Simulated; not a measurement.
# FLu, a composed functional: a self-consistent calculation at fixed positions

Program: an electronic-structure code (development build), plane waves with its own PAW datasets. The system is an isolated atom, molecule or cluster in a periodic box.

## Input

Lengths are in Å, energies in eV and positions fractional. Keys for the starting density, mixing and convergence are left out.

```yaml
crystal:
  lattice:
    - [11.206479, 0.0, 0.0]
    - [0.0, 10.169384, 0.0]
    - [0.0, 0.0, 11.174936]
  atoms:
    - { symbol: F, position: [0.133309, 0.834562, 0.120187] }
    - { symbol: Lu, position: [0.963618, 0.837558, 0.270969] }
kpoints:
  mp_grid: { grid: [1, 1, 1], shift: [0.0, 0.0, 0.0] }
magnetization:
  spin_polarized: false
scf:
  occupations: { method: fermi_dirac }
  lower_state_search: "off"
hamiltonian:
  pseudopotentials: { kind: paw }
  xc: { exchange: r2scan, correlation: pbesol }
basis:
  ecutwfc: 500
```

## Result

- Free energy: -15563.7512 eV per cell, -7781.8756 eV per atom (its zero depends on the PAW datasets)
- Energy extrapolated to zero smearing: -15563.7512 eV per cell
- Valence electrons: 32
- k-points at the start of the run: 1
- Spin: not polarised

Electrons near each atom are the smooth valence density's integral over a sphere (radii in Å: F 0.96, Lu 1.40). The spheres may overlap, only waves up to 11 Å⁻¹ are summed, and the values aren't ionic charges.

| Atom | Electrons |
|---|---|
| F 1 | 6.64 |
| Lu 2 | 22.41 |

Long-wave Fourier components of the smooth valence density, as its integral over the cell times exp(-iG·r), in electrons:

| h k l | d, Å | Re | Im |
|---|---|---|---|
| 1 0 0 | 11.207 | 27.9 | -0.04 |
| 0 0 1 | 11.175 | 2.19 | -28.4 |
| 0 1 0 | 10.169 | 16.0 | 26.3 |
| 1 0 1 | 7.913 | 2.05 | -29.9 |
| 1 0 -1 | 7.913 | -1.03 | 20.7 |
| 1 1 0 | 7.531 | 14.1 | 23.0 |
| 1 -1 0 | 7.531 | 13.8 | -22.9 |
| 0 1 1 | 7.521 | 24.4 | -12.3 |
| 0 1 -1 | 7.521 | -22.3 | 16.1 |
| 1 1 1 | 6.245 | 25.7 | -13.3 |
| 1 1 -1 | 6.245 | -17.6 | 9.78 |
| 1 -1 1 | 6.245 | -23.6 | -16.7 |
| 1 -1 -1 | 6.245 | 16.4 | 11.1 |
| 2 0 0 | 5.603 | 18.5 | 2.73 |

This state isn't known to be the ground state.
